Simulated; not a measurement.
# O4Os2, r2SCAN: a self-consistent calculation at fixed positions

Program: an electronic-structure code (development build), plane waves with its own PAW datasets. The cell is strained, with displaced atoms. It was generated, and needn't be a real material.

## Input

Lengths are in Å, energies in eV and positions fractional. Keys for the starting density, mixing and convergence are left out.

```yaml
crystal:
  lattice:
    - [4.327293, -0.021207, -0.035762]
    - [-0.021207, 4.626415, -0.000799]
    - [-0.025292, -0.000565, 3.26703]
  atoms:
    - { symbol: O, position: [0.321147, 0.30376, 0.024531] }
    - { symbol: O, position: [0.184185, 0.799234, 0.420138] }
    - { symbol: O, position: [0.698937, 0.656758, 0.935757] }
    - { symbol: O, position: [0.790145, 0.15414, 0.492152] }
    - { symbol: Os, position: [0.019794, 0.999223, 0.96425] }
    - { symbol: Os, position: [0.479346, 0.520106, 0.534581] }
kpoints:
  mp_grid: { grid: [4, 4, 6], shift: [0.0, 0.0, 0.0] }
magnetization:
  spin_polarized: false
scf:
  occupations: { method: tetrahedron }
  lower_state_search: "off"
hamiltonian:
  pseudopotentials: { kind: paw }
  xc: r2scan
basis:
  ecutwfc: 500
```

## Result

- Free energy: -25063.4246 eV per cell, -4177.2374 eV per atom (its zero depends on the PAW datasets)
- Valence electrons: 56
- k-points at the start of the run: 52
- Spin: not polarised

Electrons near each atom are the smooth valence density's integral over a sphere (radii in Å: O 0.95, Os 1.40). The spheres may overlap, only waves up to 11 Å⁻¹ are summed, and the values aren't ionic charges.

| Atom | Electrons |
|---|---|
| O 1 | 5.82 |
| O 2 | 5.88 |
| O 3 | 5.90 |
| O 4 | 5.71 |
| Os 5 | 15.35 |
| Os 6 | 15.73 |

Long-wave Fourier components of the smooth valence density, as the integral over the cell of the density times exp(-iG·r), in electrons:

| h k l | d, Å | Re | Im |
|---|---|---|---|
| 0 1 0 | 4.626 | 0.06 | 1.63 |
| 1 0 0 | 4.327 | -0.46 | -2.42 |
| 0 0 1 | 3.267 | 0.15 | 2.89 |
| 1 -1 0 | 3.175 | 20.9 | -0.04 |
| 1 1 0 | 3.145 | 21.3 | 0.59 |
| 0 1 -1 | 2.669 | 9.06 | -0.33 |
| 0 1 1 | 2.668 | 8.12 | -2.98 |
| 1 0 -1 | 2.627 | 12.9 | 0.28 |
| 1 0 1 | 2.587 | 6.44 | -1.70 |
| 0 2 0 | 2.313 | 4.57 | -3.90 |
| 1 -1 -1 | 2.290 | 12.2 | -9.32 |
| 1 1 -1 | 2.279 | -12.5 | -2.87 |
| 1 -1 1 | 2.264 | 10.3 | 0.68 |
| 1 1 1 | 2.252 | -8.80 | -1.91 |

This state isn't known to be the ground state.
